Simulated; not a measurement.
# LuTlGaO4Cl, PBE: a self-consistent calculation at fixed positions

Program: an electronic-structure code (development build), plane waves with its own PAW datasets. The cell is a crystal's, with a point defect. It was generated, and needn't be a real material.

## Input

Lengths are in Å, energies in eV and positions fractional. Keys for the starting density, mixing and convergence are left out.

```yaml
crystal:
  lattice:
    - [3.709341, 0.001014, 0.000887]
    - [0.001014, 3.7131, 0.004125]
    - [0.002106, 0.009794, 8.810091]
  atoms:
    - { symbol: Lu, position: [0.060658, 0.011638, 0.995689] }
    - { symbol: Tl, position: [0.563861, 0.510358, 0.734604] }
    - { symbol: Ga, position: [0.516876, 0.509056, 0.261555] }
    - { symbol: O, position: [0.516452, 0.014332, 0.854718] }
    - { symbol: O, position: [0.98832, 0.476425, 0.844255] }
    - { symbol: O, position: [0.49216, 0.009721, 0.146181] }
    - { symbol: O, position: [0.975484, 0.536473, 0.157721] }
    - { symbol: Cl, position: [0.97121, 0.997501, 0.522774] }
kpoints:
  mp_grid: { grid: [5, 5, 2], shift: [0.5, 0.0, 0.0] }
magnetization:
  spin_polarized: false
scf:
  occupations: { method: fermi_dirac }
  lower_state_search: "off"
hamiltonian:
  pseudopotentials: { kind: paw }
  xc: pbe
basis:
  ecutwfc: 420
```

## Result

- Free energy: -33309.3091 eV per cell, -4163.6636 eV per atom (its zero depends on the PAW datasets)
- Energy extrapolated to zero smearing: -33309.2824 eV per cell
- Valence electrons: 82
- k-points at the start of the run: 26
- Spin: not polarised

Electrons near each atom are the smooth valence density's integral over a sphere (radii in Å: Lu 1.40, Tl 1.40, Ga 1.40, O 0.95, Cl 1.28). The spheres may overlap, only waves up to 11 Å⁻¹ are summed, and the values aren't ionic charges.

| Atom | Electrons |
|---|---|
| Lu 1 | 23.23 |
| Tl 2 | 11.66 |
| Ga 3 | 11.93 |
| O 4 | 5.77 |
| O 5 | 5.82 |
| O 6 | 5.68 |
| O 7 | 5.65 |
| Cl 8 | 6.12 |

Long-wave Fourier components of the smooth valence density, as its integral over the cell times exp(-iG·r), in electrons:

| h k l | d, Å | Re | Im |
|---|---|---|---|
| 0 0 1 | 8.810 | 28.8 | 1.11 |
| 0 0 2 | 4.405 | -1.21 | -0.59 |
| 0 1 0 | 3.713 | 5.84 | -0.60 |
| 1 0 0 | 3.709 | 4.85 | -0.62 |
| 0 1 1 | 3.424 | 18.1 | 1.02 |
| 1 0 1 | 3.419 | 11.7 | -3.83 |
| 0 1 -1 | 3.419 | 14.7 | -4.54 |
| 1 0 -1 | 3.418 | 16.1 | -10.6 |
| 0 0 3 | 2.937 | 0.60 | 5.35 |
| 0 1 2 | 2.842 | 37.5 | -2.12 |
| 1 0 2 | 2.838 | 32.4 | -9.40 |
| 1 0 -2 | 2.837 | 31.2 | -9.39 |
| 0 1 -2 | 2.836 | 34.0 | -1.99 |
| 1 1 0 | 2.625 | 14.2 | -10.2 |

This state isn't known to be the ground state.
